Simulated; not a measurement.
# Mg2Cu4O6, r2SCAN +U: a self-consistent calculation at fixed positions

Program: an electronic-structure code (development build), plane waves with its own PAW datasets. The cell matches entry 2002199 of the Crystallography Open Database, at 0.966 times its volume per atom.

## Input

Lengths are in Å, energies in eV and positions fractional. Keys for the starting density, mixing and convergence are left out.

```yaml
crystal:
  lattice:
    - [3.95431316, 0.0, 0.0]
    - [0.0, 9.24320702, 0.0]
    - [0.0, 0.0, 3.15356475]
  atoms:
    - { symbol: Mg, position: [0.25, 0.25, 0.369] }
    - { symbol: Mg, position: [0.75, 0.75, 0.631] }
    - { symbol: Cu, position: [0.75, 0.086, 0.82] }
    - { symbol: Cu, position: [0.75, 0.414, 0.82] }
    - { symbol: Cu, position: [0.25, 0.914, 0.18] }
    - { symbol: Cu, position: [0.25, 0.586, 0.18] }
    - { symbol: O, position: [0.75, 0.25, 0.453] }
    - { symbol: O, position: [0.25, 0.75, 0.547] }
    - { symbol: O, position: [0.25, 0.094, 0.869] }
    - { symbol: O, position: [0.25, 0.406, 0.869] }
    - { symbol: O, position: [0.75, 0.906, 0.131] }
    - { symbol: O, position: [0.75, 0.594, 0.131] }
kpoints:
  mp_grid: { grid: [5, 2, 6], shift: [0.5, 0.5, 0.0] }
magnetization:
  spin_polarized: true
scf:
  occupations: { method: fermi_dirac }
hamiltonian:
  pseudopotentials: { kind: paw }
  xc: r2scan
  hubbard: { projectors: atomic, sites: [{ species: Cu, l: d, u_eff: 2.97 }] }
basis:
  ecutwfc: 500
```

## Result

- Free energy: -33788.9091 eV per cell, -2815.7424 eV per atom (its zero depends on the PAW datasets)
- Energy extrapolated to zero smearing: -33788.8965 eV per cell
- Valence electrons: 132
- k-points at the start of the run: 12
- Spin: collinear
- Total spin moment of the cell: about 3.9 μB

Electrons near each atom are the smooth valence density's integral over a sphere (radii in Å: Mg 1.40, Cu 1.40, O 0.95). The spheres may overlap, only waves up to 11 Å⁻¹ are summed, and the values aren't ionic charges. The spin moments are the program's own, from other spheres that don't overlap.

| Atom | Electrons | Spin moment, μB |
|---|---|---|
| Mg 1 | 9.75 | 0.00 |
| Mg 2 | 9.75 | 0.00 |
| Cu 3 | 19.10 | 0.66 |
| Cu 4 | 19.10 | 0.66 |
| Cu 5 | 19.10 | 0.66 |
| Cu 6 | 19.10 | 0.66 |
| O 7 | 5.81 | 0.18 |
| O 8 | 5.81 | 0.18 |
| O 9 | 5.78 | 0.21 |
| O 10 | 5.78 | 0.21 |
| O 11 | 5.78 | 0.21 |
| O 12 | 5.78 | 0.21 |

Long-wave Fourier components of the smooth valence density, as its integral over the cell times exp(-iG·r), in electrons:

| h k l | d, Å | Re | Im |
|---|---|---|---|
| 0 2 0 | 4.622 | 12.0 | 0.00 |
| 1 1 0 | 3.636 | 15.5 | 0.00 |
| 1 -1 0 | 3.636 | -15.5 | 0.00 |
| 0 0 1 | 3.154 | 18.9 | 0.00 |
| 0 1 1 | 2.985 | 21.1 | 0.00 |
| 0 1 -1 | 2.985 | -21.1 | 0.00 |
| 0 2 1 | 2.605 | 31.8 | 0.00 |
| 0 2 -1 | 2.605 | 31.8 | 0.00 |
| 1 0 1 | 2.466 | -43.3 | 0.00 |
| 1 0 -1 | 2.466 | 43.3 | 0.00 |
| 1 3 0 | 2.430 | 42.2 | 0.00 |
| 1 -3 0 | 2.430 | -42.2 | 0.00 |
| 1 1 1 | 2.382 | 7.07 | 0.00 |
| 1 1 -1 | 2.382 | 7.07 | 0.00 |

This state isn't known to be the ground state.
